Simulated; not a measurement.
# PdO2Ru2, PBE: a self-consistent calculation at fixed positions

Program: an electronic-structure code (development build), plane waves with its own PAW datasets. The cell is a known structure type with other elements put in, then strained and with its atoms displaced. It was generated, and needn't be a real material.

## Input

Lengths are in Å, energies in eV and positions fractional. Keys for the starting density, mixing and convergence are left out.

```yaml
crystal:
  lattice:
    - [0.016327, 2.861226, -0.04894]
    - [4.344496, 0.024725, 0.016178]
    - [2.162836, 1.523491, -4.58946]
  atoms:
    - { symbol: Pd, position: [0.996115, 0.00061, 0.000655], spin: 1, spin_axis: [0.40829, 0.28759, -0.86637] }
    - { symbol: O, position: [0.3564, 0.861681, 0.275763] }
    - { symbol: O, position: [0.633657, 0.134135, 0.727908] }
    - { symbol: Ru, position: [0.357509, 0.351996, 0.294701], spin: -2, spin_axis: [0.40829, 0.28759, -0.86637] }
    - { symbol: Ru, position: [0.633586, 0.635184, 0.721559], spin: 2, spin_axis: [0.40829, 0.28759, -0.86637] }
kpoints:
  mp_grid: { grid: [7, 5, 4], shift: [0.0, 0.5, 0.0] }
magnetization:
  noncollinear: true
  spin_orbit: false
scf:
  occupations: { method: fermi_dirac }
hamiltonian:
  pseudopotentials: { kind: paw }
  xc: pbe
basis:
  ecutwfc: 420
```

## Result

- Free energy: -19857.0251 eV per cell, -3971.4050 eV per atom (its zero depends on the PAW datasets)
- Energy extrapolated to zero smearing: -19856.9412 eV per cell
- Valence electrons: 62
- k-points at the start of the run: 71
- Spin: spinor wavefunctions
- Total spin moment of the cell: about (1.3, 0.9, -2.8) μB

Electrons near each atom are the smooth valence density's integral over a sphere (radii in Å: Pd 1.40, O 0.95, Ru 1.40). The spheres may overlap, only waves up to 11 Å⁻¹ are summed, and the values aren't ionic charges. The spin moments are the program's own, under a smooth weight round each atom that overlaps its neighbours', so an atom can show some of a neighbour's spin and they needn't add up to the total.

| Atom | Electrons | Spin moment (x, y, z), μB |
|---|---|---|
| Pd 1 | 18.48 | 0.05, 0.04, -0.11 |
| O 2 | 5.79 | 0.08, 0.06, -0.16 |
| O 3 | 5.81 | 0.08, 0.06, -0.17 |
| Ru 4 | 15.02 | 0.51, 0.36, -1.08 |
| Ru 5 | 15.02 | 0.51, 0.36, -1.08 |

Long-wave Fourier components of the smooth valence density, as its integral over the cell times exp(-iG·r), in electrons:

| h k l | d, Å | Re | Im |
|---|---|---|---|
| 0 0 1 | 4.571 | 7.45 | 0.24 |
| 0 1 0 | 3.936 | 5.32 | -0.56 |
| 0 1 1 | 3.912 | 5.63 | 0.05 |
| 1 0 1 | 2.757 | -5.10 | 0.36 |
| 1 0 0 | 2.703 | -5.76 | -0.22 |
| 0 1 -1 | 2.504 | 17.7 | 1.16 |
| 0 1 2 | 2.486 | 17.6 | -0.94 |
| 1 1 1 | 2.401 | 17.2 | 0.17 |
| 1 -1 0 | 2.376 | 16.9 | -0.05 |
| 0 0 2 | 2.285 | -10.4 | 1.38 |
| 0 2 1 | 2.172 | 28.2 | 0.40 |
| 1 1 2 | 2.148 | 5.73 | 0.24 |
| 1 -1 1 | 2.137 | 5.90 | 0.40 |
| 1 0 2 | 2.123 | 25.2 | -0.69 |

This state isn't known to be the ground state.
